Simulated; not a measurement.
# S4Pd4, a composed functional: a self-consistent calculation at fixed positions

Program: an electronic-structure code (development build), plane waves with its own PAW datasets. The cell is a known structure type with other elements put in, at an estimated volume. It was generated, and needn't be a real material.

## Input

Lengths are in Å, energies in eV and positions fractional. Keys for the starting density, mixing and convergence are left out.

```yaml
crystal:
  lattice:
    - [5.97854051, 0.0, 0.0]
    - [0.0, 3.59932515, 0.0]
    - [0.0, 0.0, 6.47175486]
  atoms:
    - { symbol: S, position: [0.19, 0.25, 0.575] }
    - { symbol: S, position: [0.31, 0.75, 0.075] }
    - { symbol: S, position: [0.69, 0.25, 0.925] }
    - { symbol: S, position: [0.81, 0.75, 0.425] }
    - { symbol: Pd, position: [0.005, 0.25, 0.188] }
    - { symbol: Pd, position: [0.495, 0.75, 0.688] }
    - { symbol: Pd, position: [0.505, 0.25, 0.312] }
    - { symbol: Pd, position: [0.995, 0.75, 0.812] }
kpoints:
  mp_grid: { grid: [3, 5, 3], shift: [0.5, 0.5, 0.5] }
magnetization:
  spin_polarized: false
scf:
  occupations: { method: fermi_dirac, width: 0.0322 }
  lower_state_search: "off"
hamiltonian:
  pseudopotentials: { kind: paw }
  xc: { exchange: { pbe: 0.76, rpbe: 0.24 }, correlation: pbesol }
basis:
  ecutwfc: 420
```

## Result

- Free energy: -31556.1687 eV per cell, -3944.5211 eV per atom (its zero depends on the PAW datasets)
- Energy extrapolated to zero smearing: -31556.1636 eV per cell
- Valence electrons: 96
- k-points at the start of the run: 12
- Spin: not polarised

Electrons near each atom are the smooth valence density's integral over a sphere (radii in Å: S 1.32, Pd 1.40). The spheres may overlap, only waves up to 11 Å⁻¹ are summed, and the values aren't ionic charges.

| Atom | Electrons |
|---|---|
| S 1 | 5.18 |
| S 2 | 5.18 |
| S 3 | 5.18 |
| S 4 | 5.18 |
| Pd 5 | 17.13 |
| Pd 6 | 17.13 |
| Pd 7 | 17.13 |
| Pd 8 | 17.13 |

Long-wave Fourier components of the smooth valence density, as its integral over the cell times exp(-iG·r), in electrons:

| h k l | d, Å | Re | Im |
|---|---|---|---|
| 1 0 1 | 4.391 | 16.7 | 0.00 |
| 1 0 -1 | 4.391 | 16.7 | 0.00 |
| 0 0 2 | 3.236 | -28.2 | 0.00 |
| 0 1 1 | 3.146 | -39.5 | 0.00 |
| 0 1 -1 | 3.146 | 39.5 | 0.00 |
| 2 0 0 | 2.989 | 38.9 | 0.00 |
| 1 0 2 | 2.846 | -7.94 | 0.00 |
| 1 0 -2 | 2.846 | 7.94 | 0.00 |
| 1 1 1 | 2.784 | 6.78 | 0.00 |
| 1 1 -1 | 2.784 | 6.78 | 0.00 |
| 1 -1 1 | 2.784 | -6.78 | 0.00 |
| 1 -1 -1 | 2.784 | -6.78 | 0.00 |
| 2 0 1 | 2.714 | 0.15 | 0.00 |
| 2 0 -1 | 2.714 | -0.15 | 0.00 |

This state isn't known to be the ground state.
